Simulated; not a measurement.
# ClBi2O4Lu, r2SCAN: a self-consistent calculation at fixed positions

Program: an electronic-structure code (development build), plane waves with its own PAW datasets. The cell is a known structure type with other elements put in, at an estimated volume. It was generated, and needn't be a real material.

## Input

Lengths are in Å, energies in eV and positions fractional. Keys for the starting density, mixing and convergence are left out.

```yaml
crystal:
  lattice:
    - [3.82851, 0.0, 0.0]
    - [0.0, 3.82851, 0.0]
    - [0.0, 0.0, 8.857149]
  atoms:
    - { symbol: Cl, position: [0.0, 0.0, 0.5] }
    - { symbol: Bi, position: [0.5, 0.5, 0.7197] }
    - { symbol: Bi, position: [0.5, 0.5, 0.2803] }
    - { symbol: O, position: [0.5, 0.0, 0.849] }
    - { symbol: O, position: [0.0, 0.5, 0.849] }
    - { symbol: O, position: [0.5, 0.0, 0.151] }
    - { symbol: O, position: [0.0, 0.5, 0.151] }
    - { symbol: Lu, position: [0.0, 0.0, 0.0] }
kpoints:
  mp_grid: { grid: [5, 5, 2], shift: [0.0, 0.0, 0.5] }
magnetization:
  spin_polarized: false
scf:
  occupations: { method: gaussian, width: 0.017 }
  lower_state_search: "off"
hamiltonian:
  pseudopotentials: { kind: paw }
  xc: r2scan
basis:
  ecutwfc: 500
```

## Result

- Free energy: -42930.9433 eV per cell, -5366.3679 eV per atom (its zero depends on the PAW datasets)
- Energy extrapolated to zero smearing: -42930.9433 eV per cell
- Valence electrons: 86
- k-points at the start of the run: 6
- Spin: not polarised

Electrons near each atom are the smooth valence density's integral over a sphere (radii in Å: Cl 1.28, Bi 1.40, O 0.95, Lu 1.40). The spheres may overlap, only waves up to 11 Å⁻¹ are summed, and the values aren't ionic charges.

| Atom | Electrons |
|---|---|
| Cl 1 | 6.22 |
| Bi 2 | 12.72 |
| Bi 3 | 12.72 |
| O 4 | 5.74 |
| O 5 | 5.74 |
| O 6 | 5.74 |
| O 7 | 5.74 |
| Lu 8 | 22.94 |

Long-wave Fourier components of the smooth valence density, as its integral over the cell times exp(-iG·r), in electrons:

| h k l | d, Å | Re | Im |
|---|---|---|---|
| 0 0 1 | 8.857 | 25.6 | 0.00 |
| 0 0 2 | 4.429 | -1.00 | 0.00 |
| 0 1 0 | 3.829 | 4.76 | 0.00 |
| 1 0 0 | 3.829 | 4.76 | 0.00 |
| 0 1 1 | 3.514 | 18.0 | 0.00 |
| 0 1 -1 | 3.514 | 18.0 | 0.00 |
| 1 0 1 | 3.514 | 18.0 | 0.00 |
| 1 0 -1 | 3.514 | 18.0 | 0.00 |
| 0 0 3 | 2.952 | 4.77 | 0.00 |
| 0 1 2 | 2.896 | 34.2 | 0.00 |
| 0 1 -2 | 2.896 | 34.2 | 0.00 |
| 1 0 2 | 2.896 | 34.2 | 0.00 |
| 1 0 -2 | 2.896 | 34.2 | 0.00 |
| 1 1 0 | 2.707 | 16.2 | 0.00 |

This state isn't known to be the ground state.
